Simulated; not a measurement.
# Eu4Pd4In4, a composed functional: a self-consistent calculation at fixed positions

Program: an electronic-structure code (development build), plane waves with its own PAW datasets. The cell is a known structure type with other elements put in, at an estimated volume. It was generated, and needn't be a real material.

## Input

Lengths are in Å, energies in eV and positions fractional. Keys for the starting density, mixing and convergence are left out.

```yaml
crystal:
  lattice:
    - [6.44058, 0.0, 0.0]
    - [0.0, 6.39369, 0.0]
    - [-2.574721, 0.0, 7.311303]
  atoms:
    - { symbol: Eu, position: [0.31761, 0.13482, 0.11322] }
    - { symbol: Eu, position: [0.18239, 0.63482, 0.38678] }
    - { symbol: Eu, position: [0.68239, 0.86518, 0.88678] }
    - { symbol: Eu, position: [0.81761, 0.36518, 0.61322] }
    - { symbol: Pd, position: [0.92589, 0.10156, 0.314] }
    - { symbol: Pd, position: [0.57411, 0.60156, 0.186] }
    - { symbol: Pd, position: [0.07411, 0.89844, 0.686] }
    - { symbol: Pd, position: [0.42589, 0.39844, 0.814] }
    - { symbol: In, position: [0.31759, 0.13233, 0.55401] }
    - { symbol: In, position: [0.18241, 0.63233, 0.94599] }
    - { symbol: In, position: [0.68241, 0.86767, 0.44599] }
    - { symbol: In, position: [0.81759, 0.36767, 0.05401] }
kpoints:
  mp_grid: { grid: [3, 3, 3], shift: [0.0, 0.0, 0.0] }
magnetization:
  spin_polarized: false
scf:
  occupations: { method: cold, width: 0.033 }
  lower_state_search: "off"
hamiltonian:
  pseudopotentials: { kind: paw }
  xc: { exchange: { slater: 0.54, b88: 0.46 }, correlation: vwn5 }
basis:
  ecutwfc: 420
```

## Result

- Free energy: -84772.4150 eV per cell, -7064.3679 eV per atom (its zero depends on the PAW datasets)
- Energy extrapolated to zero smearing: -84772.4227 eV per cell
- Valence electrons: 192
- k-points at the start of the run: 10
- Spin: not polarised

Electrons near each atom are the smooth valence density's integral over a sphere (radii in Å: Eu 1.40, Pd 1.40, In 1.40). The spheres may overlap, only waves up to 11 Å⁻¹ are summed, and the values aren't ionic charges.

| Atom | Electrons |
|---|---|
| Eu 1 | 14.70 |
| Eu 2 | 14.70 |
| Eu 3 | 14.70 |
| Eu 4 | 14.70 |
| Pd 5 | 17.39 |
| Pd 6 | 17.39 |
| Pd 7 | 17.39 |
| Pd 8 | 17.39 |
| In 9 | 11.71 |
| In 10 | 11.71 |
| In 11 | 11.71 |
| In 12 | 11.71 |

Long-wave Fourier components of the smooth valence density, as its integral over the cell times exp(-iG·r), in electrons:

| h k l | d, Å | Re | Im |
|---|---|---|---|
| 1 0 -1 | 5.694 | -28.9 | 0.00 |
| 0 1 1 | 4.813 | -18.9 | 0.00 |
| 0 1 -1 | 4.813 | -18.9 | 0.00 |
| 1 1 0 | 4.404 | 17.3 | 0.00 |
| 1 -1 0 | 4.404 | 17.3 | 0.00 |
| 1 1 -1 | 4.252 | 15.4 | 0.00 |
| 1 -1 -1 | 4.252 | -15.4 | 0.00 |
| 1 0 1 | 4.057 | -13.7 | 0.00 |
| 0 0 2 | 3.656 | -3.02 | 0.00 |
| 1 1 1 | 3.425 | -26.2 | 0.00 |
| 1 -1 1 | 3.425 | 26.2 | 0.00 |
| 1 1 -2 | 3.220 | 16.4 | 0.00 |
| 1 -1 -2 | 3.220 | 16.4 | 0.00 |
| 0 2 0 | 3.197 | 6.15 | 0.00 |

This state isn't known to be the ground state.
